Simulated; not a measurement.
# PSb, r2SCAN with spin-orbit coupling: a self-consistent calculation at fixed positions

Program: an electronic-structure code (development build), plane waves with its own PAW datasets. The cell is a known structure type with other elements put in, then strained and with its atoms displaced. It was generated, and needn't be a real material.

## Input

Lengths are in Å, energies in eV and positions fractional. Keys for the starting density, mixing and convergence are left out.

```yaml
crystal:
  lattice:
    - [-0.151912, 3.016573, 2.845463]
    - [2.879828, -0.006167, 2.699717]
    - [2.963849, 2.954849, -0.090188]
  atoms:
    - { symbol: P, position: [0.030275, 0.012612, 0.992296] }
    - { symbol: Sb, position: [0.515172, 0.467028, 0.517857] }
kpoints:
  mp_grid: { grid: [5, 6, 5], shift: [0.0, 0.0, 0.0] }
magnetization:
  noncollinear: true
  spin_orbit: true
scf:
  occupations: { method: fermi_dirac }
hamiltonian:
  pseudopotentials: { kind: paw_fr }
  xc: r2scan
basis:
  ecutwfc: 500
```

## Result

- Free energy: -7246.7358 eV per cell, -3623.3679 eV per atom (its zero depends on the PAW datasets)
- Energy extrapolated to zero smearing: -7246.7265 eV per cell
- Valence electrons: 20
- k-points at the start of the run: 76
- Spin: spinor wavefunctions, with every site's spin moment under 0.01 μB

Electrons near each atom are the smooth valence density's integral over a sphere (radii in Å: P 1.39, Sb 1.40). The spheres may overlap, only waves up to 11 Å⁻¹ are summed, and the values aren't ionic charges.

| Atom | Electrons |
|---|---|
| P 1 | 4.25 |
| Sb 2 | 12.89 |

Long-wave Fourier components of the smooth valence density, as its integral over the cell times exp(-iG·r), in electrons:

| h k l | d, Å | Re | Im |
|---|---|---|---|
| 1 0 0 | 3.523 | -7.55 | 0.50 |
| 0 0 1 | 3.428 | -7.42 | 1.21 |
| 0 1 0 | 3.292 | -7.17 | -2.11 |
| 1 1 1 | 3.287 | -7.42 | -0.45 |
| 0 1 1 | 2.990 | 10.5 | 0.78 |
| 1 0 1 | 2.988 | 10.3 | -2.05 |
| 1 1 0 | 2.811 | 9.71 | 0.50 |
| 1 -1 0 | 2.136 | 6.51 | -1.94 |
| 1 0 -1 | 2.136 | 6.77 | -0.02 |
| 1 1 2 | 2.091 | 6.54 | -0.76 |
| 2 1 1 | 2.066 | 6.37 | -0.73 |
| 0 1 -1 | 2.029 | 5.94 | 1.82 |
| 1 2 1 | 1.970 | 5.82 | 1.11 |
| 1 -1 -1 | 1.850 | -5.16 | 0.96 |

This state isn't known to be the ground state.
